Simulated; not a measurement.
# CrF6Mg, r2SCAN +U: a self-consistent calculation at fixed positions

Program: an electronic-structure code (development build), plane waves with its own PAW datasets. The cell matches entry 1525281 of the Crystallography Open Database, at 0.990 times its volume per atom.

## Input

Lengths are in Å, energies in eV and positions fractional. Keys for the starting density, mixing and convergence are left out.

```yaml
crystal:
  lattice:
    - [2.53729566, 1.46491321, 4.36687971]
    - [-2.53729566, 1.46491321, 4.36687971]
    - [0.0, -2.92981645, 4.36687971]
  atoms:
    - { symbol: Cr, position: [0.0, 0.0, 0.0] }
    - { symbol: F, position: [0.245, 0.655, 0.86] }
    - { symbol: F, position: [0.86, 0.245, 0.655] }
    - { symbol: F, position: [0.655, 0.86, 0.245] }
    - { symbol: F, position: [0.755, 0.345, 0.14] }
    - { symbol: F, position: [0.14, 0.755, 0.345] }
    - { symbol: F, position: [0.345, 0.14, 0.755] }
    - { symbol: Mg, position: [0.5, 0.5, 0.5] }
kpoints:
  mp_grid: { grid: [4, 4, 4], shift: [0.0, 0.0, 0.0] }
magnetization:
  spin_polarized: true
scf:
  occupations: { method: fermi_dirac, width: 0.0115 }
hamiltonian:
  pseudopotentials: { kind: paw }
  xc: r2scan
  hubbard:
    projectors: atomic
    sites: [{ species: Cr, l: d, u: 3.79, j: 0.45 }]
basis:
  ecutwfc: 500
```

## Result

- Free energy: -10172.5040 eV per cell, -1271.5630 eV per atom (its zero depends on the PAW datasets)
- Energy extrapolated to zero smearing: -10172.5040 eV per cell
- Valence electrons: 66
- k-points at the start of the run: 14
- Spin: collinear
- Total spin moment of the cell: about 2.0 μB

Electrons near each atom are the smooth valence density's integral over a sphere (radii in Å: Cr 1.40, F 0.96, Mg 1.40). The spheres may overlap, only waves up to 11 Å⁻¹ are summed, and the values aren't ionic charges. The spin moments are the program's own, from other spheres that don't overlap.

| Atom | Electrons | Spin moment, μB |
|---|---|---|
| Cr 1 | 14.80 | 1.71 |
| F 2 | 6.77 | -0.01 |
| F 3 | 6.77 | -0.01 |
| F 4 | 6.77 | -0.01 |
| F 5 | 6.77 | -0.01 |
| F 6 | 6.77 | -0.01 |
| F 7 | 6.77 | -0.01 |
| Mg 8 | 10.05 | 0.00 |

Eigenvalues of the Hubbard occupation matrices (spin up; spin down):

- Cr 1 3d: 0.42 0.49 0.49 0.97 0.97; 0.21 0.21 0.28 0.44 0.44

Long-wave Fourier components of the smooth valence density, as its integral over the cell times exp(-iG·r), in electrons:

| h k l | d, Å | Re | Im |
|---|---|---|---|
| 1 1 1 | 4.367 | 5.22 | 0.00 |
| 0 0 1 | 4.167 | 4.05 | 0.00 |
| 0 1 0 | 4.167 | 4.05 | 0.00 |
| 1 0 0 | 4.167 | 4.05 | 0.00 |
| 0 1 1 | 3.650 | 24.8 | 0.00 |
| 1 1 0 | 3.650 | 24.8 | 0.00 |
| 1 0 1 | 3.650 | 24.8 | 0.00 |
| 1 1 2 | 2.626 | 8.96 | 0.00 |
| 1 2 1 | 2.626 | 8.96 | 0.00 |
| 2 1 1 | 2.626 | 8.96 | 0.00 |
| 0 1 -1 | 2.537 | 1.59 | 0.00 |
| 1 0 -1 | 2.537 | 1.59 | 0.00 |
| 1 -1 0 | 2.537 | 1.59 | 0.00 |
| 1 2 2 | 2.251 | 0.87 | 0.00 |

This state isn't known to be the ground state.
